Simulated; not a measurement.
# Ag3Ge2CaZnCl3, a composed functional: a self-consistent calculation at fixed positions

Program: an electronic-structure code (development build), plane waves with its own PAW datasets. The cell is a stack of two films. It was generated, and needn't be a real material.

## Input

Lengths are in Å, energies in eV and positions fractional. Keys for the starting density, mixing and convergence are left out.

```yaml
crystal:
  lattice:
    - [4.537382, 0.001532, 0.005723]
    - [0.001532, 4.546925, 0.039233]
    - [0.014047, 0.096304, 11.079096]
  atoms:
    - { symbol: Ag, position: [0.969837, 0.648903, 0.358318] }
    - { symbol: Ag, position: [0.445252, 0.119732, 0.381631] }
    - { symbol: Ge, position: [0.435469, 0.593488, 0.293434] }
    - { symbol: Ge, position: [0.479153, 0.616994, 0.063559] }
    - { symbol: Ca, position: [0.939325, 0.073608, 0.162269] }
    - { symbol: Zn, position: [0.20145, 0.790945, 0.848293] }
    - { symbol: Ag, position: [0.79803, 0.306212, 0.629106] }
    - { symbol: Cl, position: [0.261997, 0.775458, 0.628151] }
    - { symbol: Cl, position: [0.729499, 0.81171, 0.857195] }
    - { symbol: Cl, position: [0.217553, 0.288886, 0.863667] }
kpoints:
  mp_grid: { grid: [4, 4, 2], shift: [0.5, 0.5, 0.5] }
magnetization:
  spin_polarized: false
scf:
  occupations: { method: fermi_dirac, width: 0.0313 }
  lower_state_search: "off"
hamiltonian:
  pseudopotentials: { kind: paw }
  xc: { exchange: pbe, correlation: lyp }
basis:
  ecutwfc: 420
```

## Result

- Free energy: -39733.4397 eV per cell, -3973.3440 eV per atom (its zero depends on the PAW datasets)
- Energy extrapolated to zero smearing: -39733.4337 eV per cell
- Valence electrons: 128
- k-points at the start of the run: 16
- Spin: not polarised

Electrons near each atom are the smooth valence density's integral over a sphere (radii in Å: Ag 1.40, Ge 1.40, Ca 1.40, Zn 1.40, Cl 1.28). The spheres may overlap, only waves up to 11 Å⁻¹ are summed, and the values aren't ionic charges.

| Atom | Electrons |
|---|---|
| Ag 1 | 18.24 |
| Ag 2 | 18.12 |
| Ge 3 | 13.39 |
| Ge 4 | 12.74 |
| Ca 5 | 8.35 |
| Zn 6 | 11.61 |
| Ag 7 | 17.71 |
| Cl 8 | 6.17 |
| Cl 9 | 6.37 |
| Cl 10 | 6.33 |

Long-wave Fourier components of the smooth valence density, as its integral over the cell times exp(-iG·r), in electrons:

| h k l | d, Å | Re | Im |
|---|---|---|---|
| 0 0 1 | 11.078 | -13.4 | -15.2 |
| 0 0 2 | 5.539 | -14.3 | 22.2 |
| 0 1 0 | 4.546 | -11.1 | 12.8 |
| 1 0 0 | 4.537 | -7.28 | -5.45 |
| 0 1 1 | 4.232 | 8.54 | 21.1 |
| 1 0 1 | 4.202 | -7.41 | 3.81 |
| 1 0 -1 | 4.195 | -0.42 | -21.5 |
| 0 1 -1 | 4.181 | -7.64 | 9.27 |
| 0 0 3 | 3.693 | 24.4 | -1.61 |
| 0 1 2 | 3.544 | -17.4 | 0.33 |
| 1 0 2 | 3.514 | 15.9 | -0.73 |
| 1 0 -2 | 3.506 | -29.1 | 5.87 |
| 0 1 -2 | 3.485 | 19.9 | -9.61 |
| 1 1 0 | 3.213 | 17.6 | -1.13 |

This state isn't known to be the ground state.
